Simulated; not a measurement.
# IrRh2B2, PBE +U with spin-orbit coupling: a self-consistent calculation at fixed positions

Program: an electronic-structure code (development build), plane waves with its own PAW datasets. The cell is a known structure type with other elements put in, at an estimated volume. It was generated, and needn't be a real material.

## Input

Lengths are in Å, energies in eV and positions fractional. Keys for the starting density, mixing and convergence are left out.

```yaml
crystal:
  lattice:
    - [0.0, 0.0, 3.177015]
    - [3.537517, -2.282011, 1.588507]
    - [3.537517, 2.282011, -1.588507]
  atoms:
    - { symbol: Ir, position: [0.0, 0.0, 0.0], spin: 1, spin_axis: [0.78621, 0.50718, -0.35305] }
    - { symbol: Rh, position: [0.5, 0.705, 0.705], spin: 1, spin_axis: [0.78621, 0.50718, -0.35305] }
    - { symbol: Rh, position: [0.5, 0.295, 0.295], spin: 1, spin_axis: [0.78621, 0.50718, -0.35305] }
    - { symbol: B, position: [0.8, 0.7, 0.3] }
    - { symbol: B, position: [0.2, 0.3, 0.7] }
kpoints:
  mp_grid: { grid: [7, 5, 5], shift: [0.0, 0.5, 0.5] }
magnetization:
  noncollinear: true
  spin_orbit: true
scf:
  occupations: { method: fermi_dirac }
hamiltonian:
  pseudopotentials: { kind: paw_fr }
  xc: pbe
  hubbard:
    projectors: all-electron-ortho-atomic
    sites:
      - { species: Ir, l: d, u_eff: 1.6 }
      - { species: Rh, l: d, u_eff: 1.28 }
basis:
  ecutwfc: 420
```

## Result

- Free energy: -25085.0019 eV per cell, -5017.0004 eV per atom (its zero depends on the PAW datasets)
- Energy extrapolated to zero smearing: -25084.9472 eV per cell
- Valence electrons: 57
- k-points at the start of the run: 88
- Spin: spinor wavefunctions, with every site's spin moment under 0.01 μB

Electrons near each atom are the smooth valence density's integral over a sphere (radii in Å: Ir 1.40, Rh 1.40, B 1.15). The spheres may overlap, only waves up to 11 Å⁻¹ are summed, and the values aren't ionic charges.

| Atom | Electrons |
|---|---|
| Ir 1 | 16.79 |
| Rh 2 | 16.66 |
| Rh 3 | 16.66 |
| B 4 | 3.25 |
| B 5 | 3.25 |

Eigenvalues of the Hubbard occupation matrices (spin and orbital together):

- Ir 1 5d: 0.72 0.72 0.73 0.73 0.78 0.78 0.83 0.83 0.87 0.87
- Rh 2 4d: 0.76 0.76 0.79 0.79 0.82 0.82 0.84 0.85 0.89 0.89
- Rh 3 4d: 0.76 0.76 0.79 0.79 0.82 0.82 0.84 0.85 0.89 0.89

Long-wave Fourier components of the smooth valence density, as its integral over the cell times exp(-iG·r), in electrons:

| h k l | d, Å | Re | Im |
|---|---|---|---|
| 0 0 1 | 3.835 | 3.91 | 0.00 |
| 0 1 0 | 3.835 | 3.91 | 0.00 |
| 0 1 1 | 3.538 | -5.62 | 0.00 |
| 1 0 -1 | 2.898 | 12.9 | 0.00 |
| 1 1 0 | 2.898 | 12.9 | 0.00 |
| 1 0 0 | 2.607 | -9.58 | 0.00 |
| 1 1 -1 | 2.607 | -9.59 | 0.00 |
| 0 1 -1 | 2.282 | 22.1 | 0.00 |
| 1 1 1 | 2.099 | 18.6 | 0.00 |
| 1 -1 -1 | 2.099 | 18.6 | 0.00 |
| 1 0 -2 | 2.099 | 18.6 | 0.00 |
| 1 2 0 | 2.099 | 18.6 | 0.00 |
| 0 1 2 | 2.095 | 16.6 | 0.00 |
| 0 2 1 | 2.095 | 16.6 | 0.00 |

This state isn't known to be the ground state.
